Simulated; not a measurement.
# LaO4H4, a composed functional: a self-consistent calculation at fixed positions

Program: an electronic-structure code (development build), plane waves with its own PAW datasets. The system is an isolated atom, molecule or cluster in a periodic box.

## Input

Lengths are in Å, energies in eV and positions fractional. Keys for the starting density, mixing and convergence are left out.

```yaml
crystal:
  lattice:
    - [17.030722, 0.0, 0.0]
    - [0.0, 12.714586, 0.0]
    - [0.0, 0.0, 17.096184]
  atoms:
    - { symbol: La, position: [0.495526633, 0.537056475, 0.505735663] }
    - { symbol: O, position: [0.531610959, 0.56368385, 0.355135167] }
    - { symbol: H, position: [0.54086155, 0.501436485, 0.324492239] }
    - { symbol: O, position: [0.648109575, 0.551653979, 0.542252615] }
    - { symbol: H, position: [0.674260499, 0.487098261, 0.541964561] }
    - { symbol: O, position: [0.461943186, 0.514303805, 0.660106226] }
    - { symbol: H, position: [0.460905062, 0.43631615, 0.675507761] }
    - { symbol: O, position: [0.344217923, 0.516665727, 0.470250949] }
    - { symbol: H, position: [0.325739501, 0.449198162, 0.458777949] }
kpoints:
  mp_grid: { grid: [1, 1, 1], shift: [0.0, 0.0, 0.0] }
magnetization:
  spin_polarized: true
scf:
  occupations: { method: gaussian, width: 0.1964 }
hamiltonian:
  pseudopotentials: { kind: paw }
  xc: { exchange: { rpbe: 0.88, rpw86: 0.12 }, correlation: lyp }
basis:
  ecutwfc: 420
```

## Result

- Free energy: -8604.5950 eV per cell, -956.0661 eV per atom (its zero depends on the PAW datasets)
- Energy extrapolated to zero smearing: -8604.5427 eV per cell
- Valence electrons: 39
- k-points at the start of the run: 1
- Spin: collinear
- Total spin moment of the cell: about 1.0 μB

Electrons near each atom are the smooth valence density's integral over a sphere (radii in Å: La 1.40, O 0.95, H 0.66). The spheres may overlap, only waves up to 11 Å⁻¹ are summed, and the values aren't ionic charges. The spin moments are the program's own, from other spheres that don't overlap.

| Atom | Electrons | Spin moment, μB |
|---|---|---|
| La 1 | 7.93 | -0.03 |
| O 2 | 5.67 | 0.08 |
| H 3 | 1.07 | 0.00 |
| O 4 | 5.70 | 0.08 |
| H 5 | 1.15 | 0.00 |
| O 6 | 5.60 | 0.11 |
| H 7 | 0.92 | 0.00 |
| O 8 | 5.71 | 0.07 |
| H 9 | 1.14 | 0.00 |

Long-wave Fourier components of the smooth valence density, as its integral over the cell times exp(-iG·r), in electrons:

| h k l | d, Å | Re | Im |
|---|---|---|---|
| 0 0 1 | 17.096 | -31.6 | 1.18 |
| 1 0 0 | 17.031 | -31.6 | -0.69 |
| 0 1 0 | 12.715 | -36.7 | 7.37 |
| 1 0 1 | 12.066 | 24.6 | -0.39 |
| 1 0 -1 | 12.066 | 24.8 | 1.50 |
| 0 1 1 | 10.202 | 30.9 | -7.47 |
| 0 1 -1 | 10.202 | 28.5 | -4.66 |
| 1 1 0 | 10.188 | 28.1 | -5.22 |
| 1 -1 0 | 10.188 | 31.3 | 7.15 |
| 1 1 1 | 8.752 | -23.1 | 5.35 |
| 1 1 -1 | 8.752 | -20.5 | 3.00 |
| 1 -1 1 | 8.752 | -23.1 | -4.52 |
| 1 -1 -1 | 8.752 | -26.0 | -6.98 |
| 0 0 2 | 8.548 | 15.8 | -1.06 |

This state isn't known to be the ground state.
